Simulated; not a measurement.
# Li2Zn4O7, PBE: a self-consistent calculation at fixed positions

Program: an electronic-structure code (development build), plane waves with its own PAW datasets. The cell is a crystal's, with a point defect. It was generated, and needn't be a real material.

## Input

Lengths are in Å, energies in eV and positions fractional. Keys for the starting density, mixing and convergence are left out.

```yaml
crystal:
  lattice:
    - [0.037037, 4.112029, 4.071877]
    - [4.123789, -0.006349, 4.115262]
    - [4.095351, 4.126977, 0.022089]
  atoms:
    - { symbol: Li, position: [0.109216, 0.12211, 0.129241] }
    - { symbol: Li, position: [0.867031, 0.876839, 0.862018] }
    - { symbol: Zn, position: [0.490483, 0.511388, 0.488387] }
    - { symbol: Zn, position: [0.998787, 0.496341, 0.504214] }
    - { symbol: Zn, position: [0.48767, 0.495319, 0.005698] }
    - { symbol: Zn, position: [0.529883, 0.988857, 0.499746] }
    - { symbol: O, position: [0.253445, 0.282879, 0.255637] }
    - { symbol: O, position: [0.279383, 0.738577, 0.752258] }
    - { symbol: O, position: [0.274945, 0.232904, 0.714689] }
    - { symbol: O, position: [0.739138, 0.296138, 0.726548] }
    - { symbol: O, position: [0.720609, 0.23807, 0.27616] }
    - { symbol: O, position: [0.252211, 0.715837, 0.270992] }
    - { symbol: O, position: [0.740148, 0.751026, 0.278641] }
kpoints:
  mp_grid: { grid: [4, 4, 4], shift: [0.0, 0.0, 0.5] }
magnetization:
  spin_polarized: false
scf:
  occupations: { method: fermi_dirac }
  lower_state_search: "off"
hamiltonian:
  pseudopotentials: { kind: paw }
  xc: pbe
total_charge: -2
basis:
  ecutwfc: 420
```

## Result

- Free energy: -17638.9833 eV per cell, -1356.8449 eV per atom (its zero depends on the PAW datasets)
- Energy extrapolated to zero smearing: -17638.8296 eV per cell
- Valence electrons: 98
- k-points at the start of the run: 32
- Spin: not polarised

Electrons near each atom are the smooth valence density's integral over a sphere (radii in Å: Li 1.40, Zn 1.40, O 0.95). The spheres may overlap, only waves up to 11 Å⁻¹ are summed, and the values aren't ionic charges.

| Atom | Electrons |
|---|---|
| Li 1 | 3.96 |
| Li 2 | 3.31 |
| Zn 3 | 12.42 |
| Zn 4 | 12.52 |
| Zn 5 | 12.50 |
| Zn 6 | 12.60 |
| O 7 | 5.78 |
| O 8 | 5.71 |
| O 9 | 5.72 |
| O 10 | 5.74 |
| O 11 | 5.77 |
| O 12 | 5.76 |
| O 13 | 5.73 |

Long-wave Fourier components of the smooth valence density, as its integral over the cell times exp(-iG·r), in electrons:

| h k l | d, Å | Re | Im |
|---|---|---|---|
| 0 1 0 | 4.763 | -20.0 | -4.48 |
| 1 1 1 | 4.753 | 21.9 | 4.05 |
| 0 0 1 | 4.719 | -21.7 | -6.37 |
| 1 0 0 | 4.696 | -20.2 | -4.76 |
| 1 0 1 | 4.123 | 5.00 | -2.12 |
| 0 1 1 | 4.091 | 4.94 | 1.07 |
| 1 1 0 | 4.082 | 5.27 | 3.45 |
| 1 2 1 | 2.913 | -8.83 | -5.28 |
| 0 1 -1 | 2.908 | -0.19 | -1.20 |
| 1 1 2 | 2.907 | -8.77 | 2.16 |
| 1 -1 0 | 2.901 | -0.19 | 4.01 |
| 2 1 1 | 2.893 | -8.19 | 0.45 |
| 1 0 -1 | 2.867 | -0.12 | -2.63 |
| 1 -1 1 | 2.488 | 20.0 | -6.96 |

This state isn't known to be the ground state.
